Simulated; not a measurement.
# NaP, PBE: a self-consistent calculation at fixed positions

Program: an electronic-structure code (development build), plane waves with its own PAW datasets. The system is an isolated atom, molecule or cluster in a periodic box.

## Input

Lengths are in Å, energies in eV and positions fractional. Keys for the starting density, mixing and convergence are left out.

```yaml
crystal:
  lattice:
    - [7.231582, 0.0, 0.0]
    - [0.0, 11.491769, 0.0]
    - [0.0, 0.0, 9.985768]
  atoms:
    - { symbol: Na, position: [0.646059, 0.200565, 0.423592] }
    - { symbol: P, position: [0.713896, 0.956871, 0.457781] }
kpoints:
  mp_grid: { grid: [1, 1, 1], shift: [0.0, 0.0, 0.0] }
magnetization:
  spin_polarized: false
scf:
  occupations: { method: fermi_dirac }
  lower_state_search: "off"
hamiltonian:
  pseudopotentials: { kind: paw }
  xc: pbe
basis:
  ecutwfc: 420
```

## Result

- Free energy: -2238.2350 eV per cell, -1119.1175 eV per atom (its zero depends on the PAW datasets)
- Energy extrapolated to zero smearing: -2238.0833 eV per cell
- Valence electrons: 14
- k-points at the start of the run: 1
- Spin: not polarised

Electrons near each atom are the smooth valence density's integral over a sphere (radii in Å: Na 1.40, P 1.39). The spheres may overlap, only waves up to 11 Å⁻¹ are summed, and the values aren't ionic charges.

| Atom | Electrons |
|---|---|
| Na 1 | 8.17 |
| P 2 | 3.87 |

Long-wave Fourier components of the smooth valence density, as its integral over the cell times exp(-iG·r), in electrons:

| h k l | d, Å | Re | Im |
|---|---|---|---|
| 0 1 0 | 11.492 | 7.49 | -6.60 |
| 0 0 1 | 9.986 | -12.1 | -5.09 |
| 0 1 1 | 7.538 | -9.68 | 3.38 |
| 0 1 -1 | 7.538 | -3.21 | 8.03 |
| 1 0 0 | 7.232 | -5.88 | 10.8 |
| 1 1 0 | 6.121 | 2.55 | 10.1 |
| 1 -1 0 | 6.121 | -7.35 | 1.51 |
| 1 0 1 | 5.857 | 9.00 | -6.88 |
| 1 0 -1 | 5.857 | 1.19 | -11.8 |
| 0 2 0 | 5.746 | -2.95 | -2.81 |
| 1 1 1 | 5.218 | 1.58 | -10.3 |
| 1 1 -1 | 5.218 | -6.00 | -7.22 |
| 1 -1 1 | 5.218 | 6.17 | 2.04 |
| 1 -1 -1 | 5.218 | 6.56 | -4.64 |

This state isn't known to be the ground state.
